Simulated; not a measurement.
# CsSbF6, PBE: a self-consistent calculation at fixed positions

Program: an electronic-structure code (development build), plane waves with its own PAW datasets. The cell is a known structure type with other elements put in, at an estimated volume, with no exact symmetry. It was generated, and needn't be a real material.

## Input

Lengths are in Å, energies in eV and positions fractional. Keys for the starting density, mixing and convergence are left out.

```yaml
crystal:
  lattice:
    - [4.03982535, 2.36169514, 2.72698547]
    - [-4.19092482, 2.41643118, 2.89848509]
    - [-0.02814686, -4.6339302, 2.69325517]
  atoms:
    - { symbol: Cs, position: [0.515324, 0.517423, 0.50684] }
    - { symbol: Sb, position: [0.012226, 0.019565, 0.990721] }
    - { symbol: F, position: [0.175202, 0.285924, 0.912089] }
    - { symbol: F, position: [0.917575, 0.205921, 0.323775] }
    - { symbol: F, position: [0.294445, 0.901433, 0.200384] }
    - { symbol: F, position: [0.780832, 0.73447, 0.107882] }
    - { symbol: F, position: [0.076362, 0.801085, 0.724075] }
    - { symbol: F, position: [0.733312, 0.097105, 0.82764] }
kpoints:
  mp_grid: { grid: [4, 3, 4], shift: [0.5, 0.0, 0.0] }
magnetization:
  spin_polarized: false
scf:
  occupations: { method: fermi_dirac, width: 0.0302 }
hamiltonian:
  pseudopotentials: { kind: paw }
  xc: pbe
basis:
  ecutwfc: 420
```

## Result

- Free energy: -17007.9962 eV per cell, -2125.9995 eV per atom (its zero depends on the PAW datasets)
- Energy extrapolated to zero smearing: -17007.9962 eV per cell
- Valence electrons: 66
- k-points at the start of the run: 24
- Spin: not polarised

Electrons near each atom are the smooth valence density's integral over a sphere (radii in Å: Cs 1.40, Sb 1.40, F 0.96). The spheres may overlap, only waves up to 11 Å⁻¹ are summed, and the values aren't ionic charges.

| Atom | Electrons |
|---|---|
| Cs 1 | 6.68 |
| Sb 2 | 14.34 |
| F 3 | 6.80 |
| F 4 | 6.65 |
| F 5 | 6.67 |
| F 6 | 6.65 |
| F 7 | 6.74 |
| F 8 | 6.81 |

Long-wave Fourier components of the smooth valence density, as its integral over the cell times exp(-iG·r), in electrons:

| h k l | d, Å | Re | Im |
|---|---|---|---|
| 0 1 0 | 5.563 | 18.3 | -0.61 |
| 1 0 0 | 5.330 | 19.0 | 0.80 |
| 0 0 1 | 5.275 | 17.5 | 0.27 |
| 1 -1 0 | 4.112 | 14.6 | 3.46 |
| 0 1 -1 | 4.089 | 13.8 | -1.00 |
| 1 0 -1 | 4.046 | 13.0 | -3.73 |
| 1 1 0 | 3.630 | 15.4 | -4.11 |
| 0 1 1 | 3.611 | 17.3 | -0.67 |
| 1 0 1 | 3.509 | 13.9 | 1.71 |
| 1 1 -1 | 3.273 | 11.6 | -2.41 |
| 1 -1 -1 | 3.271 | 10.8 | 0.70 |
| 1 -1 1 | 3.216 | 11.5 | 2.39 |
| 0 2 0 | 2.781 | -4.60 | -0.85 |
| 1 1 1 | 2.770 | -17.9 | 2.02 |

This state isn't known to be the ground state.
